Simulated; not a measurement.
# C4H10, r2SCAN: a self-consistent calculation at fixed positions

Program: an electronic-structure code (development build), plane waves with its own PAW datasets. The system is an isolated atom, molecule or cluster in a periodic box.

## Input

Lengths are in Å, energies in eV and positions fractional. Keys for the starting density, mixing and convergence are left out.

```yaml
crystal:
  lattice:
    - [11.790775, 0.0, 0.0]
    - [0.0, 12.091258, 0.0]
    - [0.0, 0.0, 14.489554]
  atoms:
    - { symbol: C, position: [0.491143579, 0.532196005, 0.373569443] }
    - { symbol: C, position: [0.549550516, 0.490595104, 0.466020747] }
    - { symbol: C, position: [0.455866135, 0.464033552, 0.536326465] }
    - { symbol: C, position: [0.514191239, 0.464209764, 0.630542302] }
    - { symbol: H, position: [0.459980125, 0.615042373, 0.384795263] }
    - { symbol: H, position: [0.549967307, 0.531563713, 0.321239836] }
    - { symbol: H, position: [0.422338625, 0.478823599, 0.361791815] }
    - { symbol: H, position: [0.600538674, 0.420128293, 0.448266279] }
    - { symbol: H, position: [0.605231877, 0.554858023, 0.489892907] }
    - { symbol: H, position: [0.421841846, 0.384957627, 0.520059256] }
    - { symbol: H, position: [0.394768123, 0.521099808, 0.531001069] }
    - { symbol: H, position: [0.519996906, 0.541925018, 0.655504102] }
    - { symbol: H, position: [0.591094584, 0.425025447, 0.62520675] }
    - { symbol: H, position: [0.455994501, 0.418164156, 0.678760164] }
kpoints:
  mp_grid: { grid: [1, 1, 1], shift: [0.0, 0.0, 0.0] }
magnetization:
  spin_polarized: false
scf:
  occupations: { method: gaussian, width: 0.0169 }
  lower_state_search: "off"
hamiltonian:
  pseudopotentials: { kind: paw }
  xc: r2scan
basis:
  ecutwfc: 500
```

## Result

- Free energy: -1168.0182 eV per cell, -83.4299 eV per atom (its zero depends on the PAW datasets)
- Energy extrapolated to zero smearing: -1168.0182 eV per cell
- Valence electrons: 26
- k-points at the start of the run: 1
- Spin: not polarised

Electrons near each atom are the smooth valence density's integral over a sphere (radii in Å: C 1.06, H 0.66). The spheres may overlap, only waves up to 11 Å⁻¹ are summed, and the values aren't ionic charges.

| Atom | Electrons |
|---|---|
| C 1 | 4.70 |
| C 2 | 4.63 |
| C 3 | 4.79 |
| C 4 | 4.77 |
| H 5 | 0.90 |
| H 6 | 0.97 |
| H 7 | 0.93 |
| H 8 | 0.91 |
| H 9 | 0.91 |
| H 10 | 0.93 |
| H 11 | 1.01 |
| H 12 | 0.99 |
| H 13 | 0.97 |
| H 14 | 0.84 |

Long-wave Fourier components of the smooth valence density, as its integral over the cell times exp(-iG·r), in electrons:

| h k l | d, Å | Re | Im |
|---|---|---|---|
| 0 0 1 | 14.490 | -20.3 | 0.17 |
| 0 1 0 | 12.091 | -24.0 | -1.80 |
| 1 0 0 | 11.791 | -23.7 | 0.36 |
| 0 1 1 | 9.284 | 21.0 | 1.49 |
| 0 1 -1 | 9.284 | 16.5 | 1.71 |
| 1 0 1 | 9.145 | 18.4 | -0.47 |
| 1 0 -1 | 9.145 | 18.4 | -0.10 |
| 1 1 0 | 8.442 | 21.9 | 1.16 |
| 1 -1 0 | 8.442 | 22.0 | -1.97 |
| 1 1 1 | 7.294 | -19.1 | -1.06 |
| 1 1 -1 | 7.294 | -14.8 | -1.09 |
| 1 -1 1 | 7.294 | -15.0 | 1.98 |
| 1 -1 -1 | 7.294 | -19.3 | 1.49 |
| 0 0 2 | 7.245 | 8.11 | 0.06 |

This state isn't known to be the ground state.
